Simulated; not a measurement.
# CoF3, a composed functional: a self-consistent calculation at fixed positions

Program: an electronic-structure code (development build), plane waves with its own PAW datasets. The cell is a known structure type with other elements put in, at an estimated volume. It was generated, and needn't be a real material.

## Input

Lengths are in Å, energies in eV and positions fractional. Keys for the starting density, mixing and convergence are left out.

```yaml
crystal:
  lattice:
    - [3.79139, 0.0, 0.0]
    - [0.0, 3.79139, 0.0]
    - [0.0, 0.0, 3.79139]
  atoms:
    - { symbol: Co, position: [0.0, 0.0, 0.0], spin: 3.0 }
    - { symbol: F, position: [0.5, 0.0, 0.0] }
    - { symbol: F, position: [0.0, 0.5, 0.0] }
    - { symbol: F, position: [0.0, 0.0, 0.5] }
kpoints:
  mp_grid: { grid: [5, 5, 5], shift: [0, 0, 0] }
magnetization:
  spin_polarized: true
scf:
  occupations: { method: fermi_dirac }
hamiltonian:
  pseudopotentials: { kind: paw }
  xc: { exchange: pbe, correlation: pbe, exx: { coeff: 0.382 } }
basis:
  ecutwfc: 420
```

## Result

- Free energy: -7549.3742 eV per cell, -1887.3435 eV per atom (its zero depends on the PAW datasets)
- Energy extrapolated to zero smearing: -7549.3742 eV per cell
- Valence electrons: 38
- k-points at the start of the run: 10
- Spin: collinear
- Total spin moment of the cell: about 4.0 μB

Electrons near each atom are the smooth valence density's integral over a sphere (radii in Å: Co 1.39, F 0.96). The spheres may overlap, only waves up to 11 Å⁻¹ are summed, and the values aren't ionic charges. The spin moments are the program's own, from other spheres that don't overlap.

| Atom | Electrons | Spin moment, μB |
|---|---|---|
| Co 1 | 17.05 | 3.37 |
| F 2 | 6.81 | 0.16 |
| F 3 | 6.81 | 0.16 |
| F 4 | 6.82 | 0.14 |

Long-wave Fourier components of the smooth valence density, as the integral over the cell of the density times exp(-iG·r), in electrons:

| h k l | d, Å | Re | Im |
|---|---|---|---|
| 0 0 1 | 3.791 | 19.3 | 0.00 |
| 0 1 0 | 3.791 | 19.4 | 0.00 |
| 1 0 0 | 3.791 | 19.4 | 0.00 |
| 0 1 1 | 2.681 | 6.22 | 0.00 |
| 0 1 -1 | 2.681 | 6.22 | 0.00 |
| 1 0 1 | 2.681 | 6.22 | 0.00 |
| 1 0 -1 | 2.681 | 6.22 | 0.00 |
| 1 1 0 | 2.681 | 6.34 | 0.00 |
| 1 -1 0 | 2.681 | 6.17 | 0.00 |
| 1 1 1 | 2.189 | -3.05 | 0.00 |
| 1 1 -1 | 2.189 | -3.05 | 0.00 |
| 1 -1 1 | 2.189 | -3.16 | 0.00 |
| 1 -1 -1 | 2.189 | -3.16 | 0.00 |
| 0 0 2 | 1.896 | 20.3 | 0.00 |

This state isn't known to be the ground state. A hybrid can settle in a wrong state on a partly filled d or f shell, so these values are doubtful.
